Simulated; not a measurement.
# CoF2C2S2, r2SCAN: a self-consistent calculation at fixed positions

Program: an electronic-structure code (development build), plane waves with its own PAW datasets. The cell is a known structure type with other elements put in, at an estimated volume. It was generated, and needn't be a real material.

## Input

Lengths are in Å, energies in eV and positions fractional. Keys for the starting density, mixing and convergence are left out.

```yaml
crystal:
  lattice:
    - [0.0, 3.81171683, 0.0]
    - [5.45331238, -1.90585892, 0.0]
    - [1.78596793, 0.0, -6.0525398]
  atoms:
    - { symbol: Co, position: [0.0, 0.0, 0.0], spin: 3.0 }
    - { symbol: F, position: [0.86201, 0.72402, 0.82944] }
    - { symbol: F, position: [0.13799, 0.27598, 0.17056] }
    - { symbol: C, position: [0.7618, 0.5236, 0.7829] }
    - { symbol: C, position: [0.2382, 0.4764, 0.2171] }
    - { symbol: S, position: [0.6218, 0.2436, 0.739] }
    - { symbol: S, position: [0.3782, 0.7564, 0.261] }
kpoints:
  mp_grid: { grid: [5, 4, 3], shift: [0.5, 0.5, 0.5] }
magnetization:
  spin_polarized: true
scf:
  occupations: { method: fermi_dirac, width: 0.0296 }
hamiltonian:
  pseudopotentials: { kind: paw }
  xc: r2scan
basis:
  ecutwfc: 500
```

## Result

- Free energy: -9053.9084 eV per cell, -1293.4155 eV per atom (its zero depends on the PAW datasets)
- Energy extrapolated to zero smearing: -9053.9075 eV per cell
- Valence electrons: 51
- k-points at the start of the run: 30
- Spin: collinear
- Total spin moment of the cell: about -1.0 μB

Electrons near each atom are the smooth valence density's integral over a sphere (radii in Å: Co 1.39, F 0.96, C 1.06, S 1.32). The spheres may overlap, only waves up to 11 Å⁻¹ are summed, and the values aren't ionic charges. The spin moments are the program's own, from other spheres that don't overlap.

| Atom | Electrons | Spin moment, μB |
|---|---|---|
| Co 1 | 16.18 | 1.99 |
| F 2 | 7.03 | -0.10 |
| F 3 | 7.03 | -0.10 |
| C 4 | 5.05 | -0.37 |
| C 5 | 5.05 | -0.37 |
| S 6 | 5.66 | 0.01 |
| S 7 | 5.66 | 0.01 |

Long-wave Fourier components of the smooth valence density, as its integral over the cell times exp(-iG·r), in electrons:

| h k l | d, Å | Re | Im |
|---|---|---|---|
| 0 0 1 | 6.053 | 22.4 | 0.00 |
| 0 1 0 | 5.230 | 6.96 | 0.00 |
| 0 1 1 | 4.664 | 9.63 | 0.00 |
| 1 0 0 | 3.581 | 16.6 | 0.00 |
| 1 -1 0 | 3.581 | 16.6 | 0.00 |
| 0 1 -1 | 3.498 | 15.6 | 0.00 |
| 1 0 1 | 3.222 | 0.73 | 0.00 |
| 1 -1 -1 | 3.222 | 0.73 | 0.00 |
| 0 0 2 | 3.026 | -2.31 | 0.00 |
| 0 1 2 | 3.015 | 7.79 | 0.00 |
| 1 0 -1 | 2.959 | 30.7 | 0.00 |
| 1 -1 1 | 2.959 | 30.7 | 0.00 |
| 0 2 1 | 2.694 | 12.4 | 0.00 |
| 0 2 0 | 2.615 | 2.02 | 0.00 |

This state isn't known to be the ground state.
